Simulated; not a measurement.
# ThPd2Ge2, r2SCAN with spin-orbit coupling: a self-consistent calculation at fixed positions

Program: an electronic-structure code (development build), plane waves with its own PAW datasets. The cell matches entry 1539345 of the Crystallography Open Database, at 1.033 times its volume per atom.

## Input

Lengths are in Å, energies in eV and positions fractional. Keys for the starting density, mixing and convergence are left out.

```yaml
crystal:
  lattice:
    - [0.0, 4.341542, 0.0]
    - [4.341542, 0.0, 0.0]
    - [2.170771, 2.170771, -5.106745]
  atoms:
    - { symbol: Th, position: [0.0, 0.0, 0.0] }
    - { symbol: Pd, position: [0.75, 0.25, 0.5] }
    - { symbol: Pd, position: [0.25, 0.75, 0.5] }
    - { symbol: Ge, position: [0.375, 0.375, 0.25] }
    - { symbol: Ge, position: [0.625, 0.625, 0.75] }
kpoints:
  mp_grid: { grid: [5, 5, 4], shift: [0.0, 0.0, 0.0] }
magnetization:
  noncollinear: true
  spin_orbit: true
scf:
  occupations: { method: fermi_dirac }
hamiltonian:
  pseudopotentials: { kind: paw_fr }
  xc: r2scan
basis:
  ecutwfc: 500
```

## Result

- Free energy: -35774.8489 eV per cell, -7154.9698 eV per atom (its zero depends on the PAW datasets)
- Energy extrapolated to zero smearing: -35774.8125 eV per cell
- Valence electrons: 76
- k-points at the start of the run: 33
- Spin: spinor wavefunctions, with every site's spin moment under 0.01 μB

Electrons near each atom are the smooth valence density's integral over a sphere (radii in Å: Th 1.40, Pd 1.40, Ge 1.40). The spheres may overlap, only waves up to 11 Å⁻¹ are summed, and the values aren't ionic charges.

| Atom | Electrons |
|---|---|
| Th 1 | 8.37 |
| Pd 2 | 17.53 |
| Pd 3 | 17.53 |
| Ge 4 | 13.24 |
| Ge 5 | 13.24 |

Long-wave Fourier components of the smooth valence density, as its integral over the cell times exp(-iG·r), in electrons:

| h k l | d, Å | Re | Im |
|---|---|---|---|
| 0 0 1 | 5.107 | -23.0 | 0.00 |
| 0 1 0 | 3.995 | -9.78 | 0.00 |
| 0 1 1 | 3.995 | -9.78 | 0.00 |
| 1 0 0 | 3.995 | -9.78 | 0.00 |
| 1 0 1 | 3.995 | -9.78 | 0.00 |
| 1 1 1 | 3.070 | -0.34 | 0.00 |
| 1 -1 0 | 3.070 | -0.34 | 0.00 |
| 0 1 2 | 2.679 | 15.6 | 0.00 |
| 0 1 -1 | 2.679 | 15.6 | 0.00 |
| 1 0 2 | 2.679 | 15.6 | 0.00 |
| 1 0 -1 | 2.679 | 15.6 | 0.00 |
| 1 1 0 | 2.631 | 23.5 | 0.00 |
| 1 1 2 | 2.631 | 23.5 | 0.00 |
| 1 -1 1 | 2.631 | 23.5 | 0.00 |

This state isn't known to be the ground state.
